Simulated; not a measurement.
# Cl3Sn, a composed functional: a self-consistent calculation at fixed positions

Program: an electronic-structure code (development build), plane waves with its own PAW datasets. The system is an isolated atom, molecule or cluster in a periodic box.

## Input

Lengths are in Å, energies in eV and positions fractional. Keys for the starting density, mixing and convergence are left out.

```yaml
crystal:
  lattice:
    - [9.815173, 0.0, 0.0]
    - [0.0, 9.756358, 0.0]
    - [0.0, 0.0, 11.043476]
  atoms:
    - { symbol: Cl, position: [0.618679699, 0.616380953, 0.56087793] }
    - { symbol: Cl, position: [0.605070448, 0.383619047, 0.33890822] }
    - { symbol: Sn, position: [0.405172396, 0.524878825, 0.454210053] }
    - { symbol: Cl, position: [0.381320301, 0.393990254, 0.66109178] }
kpoints:
  mp_grid: { grid: [1, 1, 1], shift: [0.0, 0.0, 0.0] }
magnetization:
  spin_polarized: true
scf:
  occupations: { method: cold, width: 0.1275 }
hamiltonian:
  pseudopotentials: { kind: paw }
  xc: { exchange: rpbe, correlation: pbe }
basis:
  ecutwfc: 420
```

## Result

- Free energy: -9284.4973 eV per cell, -2321.1243 eV per atom (its zero depends on the PAW datasets)
- Energy extrapolated to zero smearing: -9284.4899 eV per cell
- Valence electrons: 35
- k-points at the start of the run: 1
- Spin: collinear
- Total spin moment of the cell: about 1.1 μB

Electrons near each atom are the smooth valence density's integral over a sphere (radii in Å: Cl 1.28, Sn 1.40). The spheres may overlap, only waves up to 11 Å⁻¹ are summed, and the values aren't ionic charges. The spin moments are the program's own, from other spheres that don't overlap.

| Atom | Electrons | Spin moment, μB |
|---|---|---|
| Cl 1 | 6.06 | 0.28 |
| Cl 2 | 6.03 | 0.31 |
| Sn 3 | 11.94 | 0.02 |
| Cl 4 | 6.07 | 0.24 |

Long-wave Fourier components of the smooth valence density, as its integral over the cell times exp(-iG·r), in electrons:

| h k l | d, Å | Re | Im |
|---|---|---|---|
| 0 0 1 | 11.043 | -25.8 | -1.11 |
| 1 0 0 | 9.815 | -25.6 | -3.04 |
| 0 1 0 | 9.756 | -27.7 | -2.18 |
| 1 0 1 | 7.336 | 22.5 | 4.20 |
| 1 0 -1 | 7.336 | 15.7 | 1.36 |
| 0 1 1 | 7.312 | 19.7 | 0.05 |
| 0 1 -1 | 7.312 | 22.2 | -2.81 |
| 1 1 0 | 6.920 | 18.7 | 5.54 |
| 1 -1 0 | 6.920 | 22.3 | 2.49 |
| 1 1 1 | 5.864 | -15.1 | -9.55 |
| 1 1 -1 | 5.864 | -13.1 | 4.34 |
| 1 -1 1 | 5.864 | -20.3 | -0.76 |
| 1 -1 -1 | 5.864 | -14.1 | -8.51 |
| 0 0 2 | 5.522 | 8.58 | 2.13 |

This state isn't known to be the ground state.
